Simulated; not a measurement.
# Lu6N6, a composed functional: a self-consistent calculation at fixed positions

Program: an electronic-structure code (development build), plane waves with its own PAW datasets. The cell is a slab in vacuum. It was generated, and needn't be a real material.

## Input

Lengths are in Å, energies in eV and positions fractional. Keys for the starting density, mixing and convergence are left out.

```yaml
crystal:
  lattice:
    - [3.425961, 0.0, 0.0]
    - [-1.668602, 3.001035, 0.0]
    - [0.0, 0.0, 32.21273416]
  atoms:
    - { symbol: Lu, position: [0.908194, 0.052851, 0.2638708] }
    - { symbol: Lu, position: [0.548274, 0.384984, 0.35102396] }
    - { symbol: Lu, position: [0.247855, 0.783111, 0.43816796] }
    - { symbol: Lu, position: [0.872075, 0.058211, 0.52410341] }
    - { symbol: Lu, position: [0.507812, 0.354685, 0.61021865] }
    - { symbol: Lu, position: [0.158445, 0.68845, 0.69793446] }
    - { symbol: "N", position: [0.258321, 0.723614, 0.30519759] }
    - { symbol: "N", position: [0.888899, 0.053442, 0.39544951] }
    - { symbol: "N", position: [0.512701, 0.374068, 0.4778509] }
    - { symbol: "N", position: [0.17499, 0.674022, 0.56625005] }
    - { symbol: "N", position: [0.818536, 0.013048, 0.65057162] }
    - { symbol: "N", position: [0.457742, 0.341656, 0.7361292] }
kpoints:
  mp_grid: { grid: [6, 6, 1], shift: [0.0, 0.5, 0.0] }
magnetization:
  spin_polarized: false
scf:
  occupations: { method: methfessel_paxton, width: 0.0705 }
  lower_state_search: "off"
hamiltonian:
  pseudopotentials: { kind: paw }
  xc: { exchange: r2scan, correlation: pbesol }
efield:
  axis: 3
  dipole_correction: true
basis:
  ecutwfc: 500
```

## Result

- Free energy: -90866.2986 eV per cell, -7572.1915 eV per atom (its zero depends on the PAW datasets)
- Energy extrapolated to zero smearing: -90866.2970 eV per cell
- Valence electrons: 180
- k-points at the start of the run: 18
- Spin: not polarised

Electrons near each atom are the smooth valence density's integral over a sphere (radii in Å: Lu 1.40, N 1.02). The spheres may overlap, only waves up to 11 Å⁻¹ are summed, and the values aren't ionic charges.

| Atom | Electrons |
|---|---|
| Lu 1 | 22.83 |
| Lu 2 | 22.92 |
| Lu 3 | 23.08 |
| Lu 4 | 22.95 |
| Lu 5 | 22.99 |
| Lu 6 | 22.94 |
| N 7 | 4.88 |
| N 8 | 4.88 |
| N 9 | 4.91 |
| N 10 | 4.89 |
| N 11 | 4.85 |
| N 12 | 4.55 |

Long-wave Fourier components of the smooth valence density, as its integral over the cell times exp(-iG·r), in electrons:

| h k l | d, Å | Re | Im |
|---|---|---|---|
| 0 0 1 | 32.213 | -110 | -8.43 |
| 0 0 2 | 16.106 | -6.34 | -1.33 |
| 0 0 3 | 10.738 | 35.4 | 8.77 |
| 0 0 4 | 8.053 | 7.50 | 2.78 |
| 0 0 5 | 6.442 | -21.3 | -9.94 |
| 0 0 6 | 5.369 | -8.19 | -3.78 |
| 0 0 7 | 4.602 | 16.9 | 10.5 |
| 0 0 8 | 4.027 | 7.08 | 9.16 |
| 0 0 9 | 3.579 | -13.9 | -18.4 |
| 0 0 10 | 3.221 | -9.61 | -19.3 |
| 0 1 0 | 3.001 | 6.17 | -4.20 |
| 1 0 0 | 2.994 | 0.98 | -5.75 |
| 0 1 1 | 2.988 | -12.9 | -15.3 |
| 0 1 -1 | 2.988 | 6.64 | 21.1 |

This state isn't known to be the ground state.
